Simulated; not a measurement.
# Hf2Si2S2, r2SCAN: a self-consistent calculation at fixed positions

Program: an electronic-structure code (development build), plane waves with its own PAW datasets. The cell is a known structure type with other elements put in, then strained and with its atoms displaced. It was generated, and needn't be a real material.

## Input

Lengths are in Å, energies in eV and positions fractional. Keys for the starting density, mixing and convergence are left out.

```yaml
crystal:
  lattice:
    - [3.474013, -0.021368, -0.003742]
    - [-0.021368, 3.482292, 0.012854]
    - [-0.008576, 0.029462, 7.940659]
  atoms:
    - { symbol: Hf, position: [0.982162, 0.511251, 0.252505] }
    - { symbol: Hf, position: [0.506199, 0.01439, 0.746317] }
    - { symbol: Si, position: [0.995155, 0.992471, 0.993683] }
    - { symbol: Si, position: [0.50736, 0.510132, 0.009855] }
    - { symbol: S, position: [0.991376, 0.516871, 0.601096] }
    - { symbol: S, position: [0.497083, 0.994312, 0.383868] }
kpoints:
  mp_grid: { grid: [5, 5, 3], shift: [0.0, 0.0, 0.5] }
magnetization:
  spin_polarized: false
scf:
  occupations: { method: fermi_dirac, width: 0.0113 }
  lower_state_search: "off"
hamiltonian:
  pseudopotentials: { kind: paw }
  xc: r2scan
basis:
  ecutwfc: 500
```

## Result

- Free energy: -34562.6537 eV per cell, -5760.4423 eV per atom (its zero depends on the PAW datasets)
- Energy extrapolated to zero smearing: -34562.6532 eV per cell
- Valence electrons: 72
- k-points at the start of the run: 38
- Spin: not polarised

Electrons near each atom are the smooth valence density's integral over a sphere (radii in Å: Hf 1.40, Si 1.40, S 1.32). The spheres may overlap, only waves up to 11 Å⁻¹ are summed, and the values aren't ionic charges.

| Atom | Electrons |
|---|---|
| Hf 1 | 24.18 |
| Hf 2 | 24.08 |
| Si 3 | 3.94 |
| Si 4 | 3.94 |
| S 5 | 5.48 |
| S 6 | 5.50 |

Long-wave Fourier components of the smooth valence density, as the integral over the cell of the density times exp(-iG·r), in electrons:

| h k l | d, Å | Re | Im |
|---|---|---|---|
| 0 0 1 | 7.941 | -2.47 | -0.47 |
| 0 0 2 | 3.970 | -35.0 | -0.24 |
| 0 1 0 | 3.482 | -0.03 | 0.29 |
| 1 0 0 | 3.474 | -0.09 | 3.14 |
| 0 1 1 | 3.198 | 2.84 | 32.4 |
| 1 0 -1 | 3.185 | -1.23 | 32.2 |
| 0 1 -1 | 3.180 | -2.77 | -32.6 |
| 1 0 1 | 3.180 | 1.16 | -32.2 |
| 0 0 3 | 2.647 | 4.92 | 0.26 |
| 0 1 2 | 2.627 | -0.28 | 3.49 |
| 1 0 -2 | 2.617 | 0.31 | 0.41 |
| 1 0 2 | 2.612 | 0.56 | -4.96 |
| 0 1 -2 | 2.608 | -0.36 | -2.50 |
| 1 -1 0 | 2.474 | -32.2 | -3.77 |

This state isn't known to be the ground state.
